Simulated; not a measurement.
# Sb2ZnTe4, PBE: a self-consistent calculation at fixed positions

Program: an electronic-structure code (development build), plane waves with its own PAW datasets. The cell is a known structure type with other elements put in, at an estimated volume. It was generated, and needn't be a real material.

## Input

Lengths are in Å, energies in eV and positions fractional. Keys for the starting density, mixing and convergence are left out.

```yaml
crystal:
  lattice:
    - [0.0, 6.252454, 0.0]
    - [6.252454, 0.0, 0.0]
    - [3.126227, 3.126227, -6.250411]
  atoms:
    - { symbol: Sb, position: [0.5, 0.5, 0.0] }
    - { symbol: Sb, position: [0.75, 0.25, 0.5] }
    - { symbol: Zn, position: [0.0, 0.0, 0.0] }
    - { symbol: Te, position: [0.375, 0.375, 0.75] }
    - { symbol: Te, position: [0.625, 0.125, 0.25] }
    - { symbol: Te, position: [0.875, 0.875, 0.75] }
    - { symbol: Te, position: [0.125, 0.625, 0.25] }
kpoints:
  mp_grid: { grid: [3, 3, 3], shift: [0.0, 0.0, 0.0] }
magnetization:
  spin_polarized: false
scf:
  occupations: { method: cold, width: 0.0665 }
  lower_state_search: "off"
hamiltonian:
  pseudopotentials: { kind: paw }
  xc: pbe
basis:
  ecutwfc: 420
```

## Result

- Free energy: -44205.5711 eV per cell, -6315.0816 eV per atom (its zero depends on the PAW datasets)
- Energy extrapolated to zero smearing: -44205.5731 eV per cell
- Valence electrons: 106
- k-points at the start of the run: 6
- Spin: not polarised

Electrons near each atom are the smooth valence density's integral over a sphere (radii in Å: Sb 1.40, Zn 1.40, Te 1.40). The spheres may overlap, only waves up to 11 Å⁻¹ are summed, and the values aren't ionic charges.

| Atom | Electrons |
|---|---|
| Sb 1 | 13.21 |
| Sb 2 | 13.23 |
| Zn 3 | 11.14 |
| Te 4 | 14.19 |
| Te 5 | 14.19 |
| Te 6 | 14.19 |
| Te 7 | 14.19 |

Long-wave Fourier components of the smooth valence density, as its integral over the cell times exp(-iG·r), in electrons:

| h k l | d, Å | Re | Im |
|---|---|---|---|
| 0 0 1 | 6.250 | 10.8 | 0.00 |
| 0 1 0 | 5.592 | -1.85 | -12.4 |
| 0 1 1 | 5.592 | -1.85 | 12.4 |
| 1 0 0 | 5.592 | -1.85 | 12.4 |
| 1 0 1 | 5.592 | -1.85 | -12.4 |
| 1 1 1 | 4.421 | 9.77 | 0.00 |
| 1 -1 0 | 4.421 | 9.77 | 0.00 |
| 1 1 0 | 3.610 | 29.4 | 43.4 |
| 1 1 2 | 3.610 | 29.4 | -43.4 |
| 1 -1 1 | 3.610 | 29.4 | 43.4 |
| 1 -1 -1 | 3.610 | 29.4 | -43.4 |
| 0 1 2 | 3.467 | -0.81 | -9.72 |
| 0 1 -1 | 3.467 | -0.81 | 9.72 |
| 1 0 2 | 3.467 | -0.81 | 9.72 |

This state isn't known to be the ground state.
